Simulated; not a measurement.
# Yb4Au4, r2SCAN: a self-consistent calculation at fixed positions

Program: an electronic-structure code (development build), plane waves with its own PAW datasets. The cell is a known structure type with other elements put in, at an estimated volume. It was generated, and needn't be a real material.

## Input

Lengths are in Å, energies in eV and positions fractional. Keys for the starting density, mixing and convergence are left out.

```yaml
crystal:
  lattice:
    - [6.65367546, 0.0, 0.0]
    - [0.0, 6.27240474, 0.0]
    - [0.0, 0.0, 4.03426891]
  atoms:
    - { symbol: Yb, position: [0.583, 0.177, 0.25] }
    - { symbol: Yb, position: [0.417, 0.823, 0.75] }
    - { symbol: Yb, position: [0.083, 0.323, 0.75] }
    - { symbol: Yb, position: [0.917, 0.677, 0.25] }
    - { symbol: Au, position: [0.1922, 0.9956, 0.25] }
    - { symbol: Au, position: [0.8078, 0.0044, 0.75] }
    - { symbol: Au, position: [0.6922, 0.5044, 0.75] }
    - { symbol: Au, position: [0.3078, 0.4956, 0.25] }
kpoints:
  mp_grid: { grid: [3, 3, 5], shift: [0.5, 0.5, 0.0] }
magnetization:
  spin_polarized: false
scf:
  occupations: { method: fermi_dirac }
hamiltonian:
  pseudopotentials: { kind: paw }
  xc: r2scan
basis:
  ecutwfc: 500
```

## Result

- Free energy: -107881.7536 eV per cell, -13485.2192 eV per atom (its zero depends on the PAW datasets)
- Energy extrapolated to zero smearing: -107881.5657 eV per cell
- Valence electrons: 172
- k-points at the start of the run: 12
- Spin: not polarised

Electrons near each atom are the smooth valence density's integral over a sphere (radii in Å: Yb 1.40, Au 1.40). The spheres may overlap, only waves up to 11 Å⁻¹ are summed, and the values aren't ionic charges.

| Atom | Electrons |
|---|---|
| Yb 1 | 22.29 |
| Yb 2 | 22.29 |
| Yb 3 | 22.29 |
| Yb 4 | 22.29 |
| Au 5 | 18.11 |
| Au 6 | 18.11 |
| Au 7 | 18.11 |
| Au 8 | 18.11 |

Long-wave Fourier components of the smooth valence density, as the integral over the cell of the density times exp(-iG·r), in electrons:

| h k l | d, Å | Re | Im |
|---|---|---|---|
| 1 1 0 | 4.564 | -8.84 | 0.00 |
| 1 -1 0 | 4.564 | -8.84 | 0.00 |
| 1 0 1 | 3.450 | -13.8 | 0.00 |
| 1 0 -1 | 3.450 | 13.8 | 0.00 |
| 2 0 0 | 3.327 | -3.26 | 0.00 |
| 0 2 0 | 3.136 | 7.71 | 0.00 |
| 1 1 1 | 3.023 | 51.9 | 0.00 |
| 1 1 -1 | 3.023 | -51.9 | 0.00 |
| 1 -1 1 | 3.023 | -51.9 | 0.00 |
| 1 -1 -1 | 3.023 | 51.9 | 0.00 |
| 2 1 0 | 2.939 | -49.5 | 0.00 |
| 2 -1 0 | 2.939 | 49.5 | 0.00 |
| 1 2 0 | 2.837 | 27.6 | 0.00 |
| 1 -2 0 | 2.837 | -27.6 | 0.00 |

This state isn't known to be the ground state.
